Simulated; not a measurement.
# LuV3, a composed functional: a self-consistent calculation at fixed positions

Program: an electronic-structure code (development build), plane waves with its own PAW datasets. The cell is a known structure type with other elements put in, at an estimated volume. It was generated, and needn't be a real material.

## Input

Lengths are in Å, energies in eV and positions fractional. Keys for the starting density, mixing and convergence are left out.

```yaml
crystal:
  lattice:
    - [4.006784, 0.0, 0.0]
    - [0.0, 4.006784, 0.0]
    - [0.0, 0.0, 4.006784]
  atoms:
    - { symbol: Lu, position: [0.0, 0.0, 0.0] }
    - { symbol: V, position: [0.0, 0.5, 0.5] }
    - { symbol: V, position: [0.5, 0.0, 0.5] }
    - { symbol: V, position: [0.5, 0.5, 0.0] }
kpoints:
  mp_grid: { grid: [5, 5, 5], shift: [0.0, 0.0, 0.0] }
magnetization:
  spin_polarized: false
scf:
  occupations: { method: methfessel_paxton, width: 0.0102 }
  lower_state_search: "off"
hamiltonian:
  pseudopotentials: { kind: paw }
  xc: { exchange: rpbe, correlation: pbe }
basis:
  ecutwfc: 420
```

## Result

- Free energy: -23492.7986 eV per cell, -5873.1996 eV per atom (its zero depends on the PAW datasets)
- Energy extrapolated to zero smearing: -23492.7986 eV per cell
- Valence electrons: 64
- k-points at the start of the run: 10
- Spin: not polarised

Electrons near each atom are the smooth valence density's integral over a sphere (radii in Å: Lu 1.40, V 1.40). The spheres may overlap, only waves up to 11 Å⁻¹ are summed, and the values aren't ionic charges.

| Atom | Electrons |
|---|---|
| Lu 1 | 23.36 |
| V 2 | 12.24 |
| V 3 | 12.24 |
| V 4 | 12.24 |

Long-wave Fourier components of the smooth valence density, as its integral over the cell times exp(-iG·r), in electrons:

| h k l | d, Å | Re | Im |
|---|---|---|---|
| 0 0 1 | 4.007 | 9.92 | 0.00 |
| 0 1 0 | 4.007 | 9.92 | 0.00 |
| 1 0 0 | 4.007 | 9.92 | 0.00 |
| 0 1 1 | 2.833 | 8.67 | 0.00 |
| 0 1 -1 | 2.833 | 8.67 | 0.00 |
| 1 0 1 | 2.833 | 8.67 | 0.00 |
| 1 0 -1 | 2.833 | 8.67 | 0.00 |
| 1 1 0 | 2.833 | 8.67 | 0.00 |
| 1 -1 0 | 2.833 | 8.67 | 0.00 |
| 1 1 1 | 2.313 | 34.2 | 0.00 |
| 1 1 -1 | 2.313 | 34.2 | 0.00 |
| 1 -1 1 | 2.313 | 34.2 | 0.00 |
| 1 -1 -1 | 2.313 | 34.2 | 0.00 |
| 0 0 2 | 2.003 | 29.6 | 0.00 |

This state isn't known to be the ground state.
